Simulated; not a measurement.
# Nb4Cl12, PBE +U: a self-consistent calculation at fixed positions

Program: an electronic-structure code (development build), plane waves with its own PAW datasets. The cell is a known structure type with other elements put in, at an estimated volume. It was generated, and needn't be a real material.

## Input

Lengths are in Å, energies in eV and positions fractional. Keys for the starting density, mixing and convergence are left out.

```yaml
crystal:
  lattice:
    - [3.06718474, 5.31251396, 0.0]
    - [-6.13436947, 10.62502792, 0.0]
    - [-3.06718474, 1.77083428, 5.89764588]
  atoms:
    - { symbol: Nb, position: [0.3333, 0.1667, 0.9999], spin: 1.0 }
    - { symbol: Nb, position: [0.3333, 0.6667, 0.9999], spin: 1.0 }
    - { symbol: Nb, position: [0.6667, 0.3333, 0.0001], spin: 1.0 }
    - { symbol: Nb, position: [0.6667, 0.8333, 0.0001], spin: 1.0 }
    - { symbol: Cl, position: [0.078, 0.08865, 0.234], spin: 0.0 }
    - { symbol: Cl, position: [0.078, 0.58865, 0.234], spin: 0.0 }
    - { symbol: Cl, position: [0.7447, 0.422, 0.234], spin: 0.0 }
    - { symbol: Cl, position: [0.7447, 0.922, 0.234], spin: 0.0 }
    - { symbol: Cl, position: [0.4113, 0.25535, 0.234], spin: 0.0 }
    - { symbol: Cl, position: [0.4113, 0.75535, 0.234], spin: 0.0 }
    - { symbol: Cl, position: [0.922, 0.41135, 0.766], spin: 0.0 }
    - { symbol: Cl, position: [0.922, 0.91135, 0.766], spin: 0.0 }
    - { symbol: Cl, position: [0.2553, 0.078, 0.766], spin: 0.0 }
    - { symbol: Cl, position: [0.2553, 0.578, 0.766], spin: 0.0 }
    - { symbol: Cl, position: [0.5887, 0.24465, 0.766], spin: 0.0 }
    - { symbol: Cl, position: [0.5887, 0.74465, 0.766], spin: 0.0 }
kpoints:
  mp_grid: { grid: [4, 2, 3], shift: [0.0, 0.5, 0.5] }
magnetization:
  spin_polarized: true
scf:
  occupations: { method: fermi_dirac }
hamiltonian:
  pseudopotentials: { kind: paw }
  xc: pbe
  hubbard:
    projectors: all-electron-ortho-atomic
    sites:
      - { species: Nb, l: d, u_eff: 3.31 }
      - { species: Cl, l: p, u_eff: 0.0 }
    v: [{ species: [Nb, Cl], l: [d, p], v: 0.78, r_cut: 2.96 }]
basis:
  ecutwfc: 420
```

## Result

- Free energy: -31174.2243 eV per cell, -1948.3890 eV per atom (its zero depends on the PAW datasets)
- Energy extrapolated to zero smearing: -31174.2241 eV per cell
- Valence electrons: 136
- k-points at the start of the run: 12
- Spin: collinear
- Total spin moment of the cell: about 8.0 μB

Electrons near each atom are the smooth valence density's integral over a sphere (radii in Å: Nb 1.40, Cl 1.28). The spheres may overlap, only waves up to 11 Å⁻¹ are summed, and the values aren't ionic charges. The spin moments are the program's own, from other spheres that don't overlap.

| Atom | Electrons | Spin moment, μB |
|---|---|---|
| Nb 1 | 11.30 | 1.24 |
| Nb 2 | 11.30 | 1.24 |
| Nb 3 | 11.30 | 1.24 |
| Nb 4 | 11.30 | 1.24 |
| Cl 5 | 6.30 | 0.03 |
| Cl 6 | 6.30 | 0.03 |
| Cl 7 | 6.30 | 0.03 |
| Cl 8 | 6.30 | 0.03 |
| Cl 9 | 6.30 | 0.03 |
| Cl 10 | 6.30 | 0.03 |
| Cl 11 | 6.30 | 0.03 |
| Cl 12 | 6.30 | 0.03 |
| Cl 13 | 6.30 | 0.03 |
| Cl 14 | 6.30 | 0.03 |
| Cl 15 | 6.30 | 0.03 |
| Cl 16 | 6.30 | 0.03 |

Long-wave Fourier components of the smooth valence density, as the integral over the cell of the density times exp(-iG·r), in electrons:

| h k l | d, Å | Re | Im |
|---|---|---|---|
| 0 0 1 | 5.898 | 49.4 | 0.00 |
| 1 0 0 | 5.088 | -19.7 | 0.00 |
| 0 2 1 | 5.088 | -19.7 | 0.00 |
| 1 2 0 | 5.088 | -19.7 | 0.00 |
| 1 0 -1 | 4.554 | -18.6 | 0.00 |
| 0 2 0 | 4.554 | -18.6 | 0.00 |
| 1 2 1 | 4.554 | -18.6 | 0.00 |
| 1 2 -1 | 3.399 | -15.2 | 0.00 |
| 0 2 2 | 3.399 | -15.2 | 0.00 |
| 1 0 1 | 3.399 | -15.2 | 0.00 |
| 1 -2 -1 | 3.067 | 5.68 | 0.00 |
| 2 2 0 | 3.067 | 5.68 | 0.00 |
| 1 4 1 | 3.067 | 5.68 | 0.00 |
| 0 0 2 | 2.949 | -13.1 | 0.00 |

A later search on this cell and these settings reached a lower state, so the state above isn't the ground state.
